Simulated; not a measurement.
# Fe2K4S8, PBE: a self-consistent calculation at fixed positions

Program: an electronic-structure code (development build), plane waves with its own PAW datasets. The cell is a known structure type with other elements put in, at an estimated volume. It was generated, and needn't be a real material.

## Input

Lengths are in Å, energies in eV and positions fractional. Keys for the starting density, mixing and convergence are left out.

```yaml
crystal:
  lattice:
    - [0.0, 5.582017, 5.582017]
    - [5.582017, 0.0, 5.582017]
    - [5.582017, 5.582017, 0.0]
  atoms:
    - { symbol: Fe, position: [0.0, 0.0, 0.0] }
    - { symbol: Fe, position: [0.25, 0.25, 0.25] }
    - { symbol: K, position: [0.625, 0.625, 0.625] }
    - { symbol: K, position: [0.125, 0.625, 0.625] }
    - { symbol: K, position: [0.625, 0.625, 0.125] }
    - { symbol: K, position: [0.625, 0.125, 0.625] }
    - { symbol: S, position: [0.3863, 0.3863, 0.3863] }
    - { symbol: S, position: [0.4089, 0.8637, 0.8637] }
    - { symbol: S, position: [0.3863, 0.3863, 0.8411] }
    - { symbol: S, position: [0.8637, 0.4089, 0.8637] }
    - { symbol: S, position: [0.8411, 0.3863, 0.3863] }
    - { symbol: S, position: [0.8637, 0.8637, 0.8637] }
    - { symbol: S, position: [0.3863, 0.8411, 0.3863] }
    - { symbol: S, position: [0.8637, 0.8637, 0.4089] }
kpoints:
  mp_grid: { grid: [3, 3, 3], shift: [0.0, 0.0, 0.0] }
magnetization:
  spin_polarized: false
scf:
  occupations: { method: fermi_dirac }
  lower_state_search: "off"
hamiltonian:
  pseudopotentials: { kind: paw }
  xc: pbe
basis:
  ecutwfc: 420
```

## Result

- Free energy: -22317.6028 eV per cell, -1594.1145 eV per atom (its zero depends on the PAW datasets)
- Energy extrapolated to zero smearing: -22317.2167 eV per cell
- Valence electrons: 116
- k-points at the start of the run: 4
- Spin: not polarised

Electrons near each atom are the smooth valence density's integral over a sphere (radii in Å: Fe 1.40, K 1.40, S 1.32). The spheres may overlap, only waves up to 11 Å⁻¹ are summed, and the values aren't ionic charges.

| Atom | Electrons |
|---|---|
| Fe 1 | 14.84 |
| Fe 2 | 14.84 |
| K 3 | 8.17 |
| K 4 | 8.17 |
| K 5 | 8.17 |
| K 6 | 8.17 |
| S 7 | 5.09 |
| S 8 | 5.09 |
| S 9 | 5.09 |
| S 10 | 5.09 |
| S 11 | 5.09 |
| S 12 | 5.09 |
| S 13 | 5.09 |
| S 14 | 5.09 |

Long-wave Fourier components of the smooth valence density, as its integral over the cell times exp(-iG·r), in electrons:

| h k l | d, Å | Re | Im |
|---|---|---|---|
| 0 0 1 | 6.446 | 0.70 | -0.70 |
| 0 1 0 | 6.446 | 0.70 | -0.70 |
| 1 0 0 | 6.446 | 0.70 | -0.70 |
| 1 1 1 | 6.446 | 0.70 | 0.70 |
| 0 1 -1 | 3.947 | 26.0 | 0.00 |
| 1 0 -1 | 3.947 | 26.0 | 0.00 |
| 1 1 2 | 3.947 | 26.0 | 0.00 |
| 1 2 1 | 3.947 | 26.0 | 0.00 |
| 1 -1 0 | 3.947 | 26.0 | 0.00 |
| 2 1 1 | 3.947 | 26.0 | 0.00 |
| 0 1 2 | 3.366 | 19.2 | 19.2 |
| 0 2 1 | 3.366 | 19.2 | 19.2 |
| 1 0 2 | 3.366 | 19.2 | 19.2 |
| 1 1 -1 | 3.366 | 19.2 | -19.2 |

This state isn't known to be the ground state.
